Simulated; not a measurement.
# Sr3As3Na3, r2SCAN: a self-consistent calculation at fixed positions

Program: an electronic-structure code (development build), plane waves with its own PAW datasets. The cell is a slab in vacuum. It was generated, and needn't be a real material.

## Input

Lengths are in Å, energies in eV and positions fractional. Keys for the starting density, mixing and convergence are left out.

```yaml
crystal:
  lattice:
    - [4.659574, 0.0, 0.0]
    - [-0.020631, 7.974075, 0.0]
    - [0.0, 0.0, 17.851753]
  atoms:
    - { symbol: Sr, position: [0.556534, 0.6793, 0.044386] }
    - { symbol: Sr, position: [0.586892, 0.752712, 0.276094] }
    - { symbol: Sr, position: [0.47681, 0.179417, 0.108057] }
    - { symbol: As, position: [0.519706, 0.392901, 0.279814] }
    - { symbol: As, position: [0.030853, 0.362504, 0.033587] }
    - { symbol: As, position: [0.072041, 0.823299, 0.164988] }
    - { symbol: Na, position: [0.962905, 0.469503, 0.169611] }
    - { symbol: Na, position: [0.917214, 0.114949, 0.267631] }
    - { symbol: Na, position: [0.011196, 0.511502, 0.373952] }
kpoints:
  mp_grid: { grid: [4, 3, 1], shift: [0.0, 0.0, 0.0] }
magnetization:
  spin_polarized: false
scf:
  occupations: { method: fermi_dirac, width: 0.1256 }
  lower_state_search: "off"
hamiltonian:
  pseudopotentials: { kind: paw }
  xc: r2scan
basis:
  ecutwfc: 500
```

## Result

- Free energy: -29729.4908 eV per cell, -3303.2768 eV per atom (its zero depends on the PAW datasets)
- Energy extrapolated to zero smearing: -29729.3939 eV per cell
- Valence electrons: 102
- k-points at the start of the run: 7
- Spin: not polarised

Electrons near each atom are the smooth valence density's integral over a sphere (radii in Å: Sr 1.40, As 1.40, Na 1.40). The spheres may overlap, only waves up to 11 Å⁻¹ are summed, and the values aren't ionic charges.

| Atom | Electrons |
|---|---|
| Sr 1 | 7.93 |
| Sr 2 | 8.07 |
| Sr 3 | 8.01 |
| As 4 | 14.01 |
| As 5 | 14.01 |
| As 6 | 14.02 |
| Na 7 | 8.45 |
| Na 8 | 8.26 |
| Na 9 | 8.22 |

Long-wave Fourier components of the smooth valence density, as its integral over the cell times exp(-iG·r), in electrons:

| h k l | d, Å | Re | Im |
|---|---|---|---|
| 0 0 1 | 17.852 | 31.8 | -71.7 |
| 0 0 2 | 8.926 | -19.4 | -20.7 |
| 0 1 0 | 7.974 | -24.5 | -5.37 |
| 0 1 1 | 7.281 | -4.21 | 9.74 |
| 0 1 -1 | 7.281 | -2.54 | -16.1 |
| 0 0 3 | 5.951 | 10.2 | -0.23 |
| 0 1 2 | 5.947 | -1.35 | -11.7 |
| 0 1 -2 | 5.947 | -8.39 | 2.56 |
| 0 1 3 | 4.769 | -17.8 | -7.22 |
| 0 1 -3 | 4.769 | -17.0 | -19.7 |
| 1 0 0 | 4.660 | 14.3 | 3.37 |
| 1 0 1 | 4.508 | 12.5 | -10.8 |
| 1 0 -1 | 4.508 | 3.37 | 3.18 |
| 0 0 4 | 4.463 | 8.77 | -16.8 |

This state isn't known to be the ground state.
